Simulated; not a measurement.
# IGe2Co2, PBE: a self-consistent calculation at fixed positions

Program: an electronic-structure code (development build), plane waves with its own PAW datasets. The cell is a known structure type with other elements put in, then strained and with its atoms displaced. It was generated, and needn't be a real material.

## Input

Lengths are in Å, energies in eV and positions fractional. Keys for the starting density, mixing and convergence are left out.

```yaml
crystal:
  lattice:
    - [-0.025245, 4.360494, -0.002569]
    - [4.203296, -0.025245, 0.07716]
    - [1.991048, 2.170886, -5.563561]
  atoms:
    - { symbol: I, position: [0.015436, 0.992537, 0.019006] }
    - { symbol: Ge, position: [0.384789, 0.381295, 0.232069] }
    - { symbol: Ge, position: [0.657574, 0.693902, 0.737535] }
    - { symbol: Co, position: [0.7424, 0.268756, 0.501225] }
    - { symbol: Co, position: [0.251869, 0.749231, 0.51116] }
kpoints:
  mp_grid: { grid: [5, 5, 3], shift: [0.5, 0.5, 0.0] }
magnetization:
  spin_polarized: false
scf:
  occupations: { method: fermi_dirac }
  lower_state_search: "off"
hamiltonian:
  pseudopotentials: { kind: paw }
  xc: pbe
basis:
  ecutwfc: 420
```

## Result

- Free energy: -26352.6551 eV per cell, -5270.5310 eV per atom (its zero depends on the PAW datasets)
- Energy extrapolated to zero smearing: -26352.5654 eV per cell
- Valence electrons: 79
- k-points at the start of the run: 38
- Spin: not polarised

Electrons near each atom are the smooth valence density's integral over a sphere (radii in Å: I 1.40, Ge 1.40, Co 1.39). The spheres may overlap, only waves up to 11 Å⁻¹ are summed, and the values aren't ionic charges.

| Atom | Electrons |
|---|---|
| I 1 | 14.99 |
| Ge 2 | 12.74 |
| Ge 3 | 12.88 |
| Co 4 | 16.39 |
| Co 5 | 16.34 |

Long-wave Fourier components of the smooth valence density, as its integral over the cell times exp(-iG·r), in electrons:

| h k l | d, Å | Re | Im |
|---|---|---|---|
| 0 0 1 | 5.598 | -16.2 | -0.43 |
| 1 0 1 | 4.064 | -3.16 | -2.07 |
| 1 0 0 | 4.062 | -2.89 | 0.73 |
| 0 1 0 | 3.981 | -1.33 | 3.54 |
| 0 1 1 | 3.888 | -5.24 | 1.60 |
| 1 -1 0 | 3.043 | 4.06 | -1.35 |
| 1 1 1 | 3.008 | 2.64 | -4.79 |
| 0 1 -1 | 2.841 | 26.1 | -3.44 |
| 1 0 2 | 2.837 | 18.5 | -2.38 |
| 1 0 -1 | 2.834 | 23.1 | -2.93 |
| 0 0 2 | 2.799 | 15.3 | -7.66 |
| 0 1 2 | 2.742 | 18.8 | -2.24 |
| 1 -1 1 | 2.704 | 30.5 | -1.95 |
| 1 1 0 | 2.678 | 28.2 | 0.40 |

This state isn't known to be the ground state.
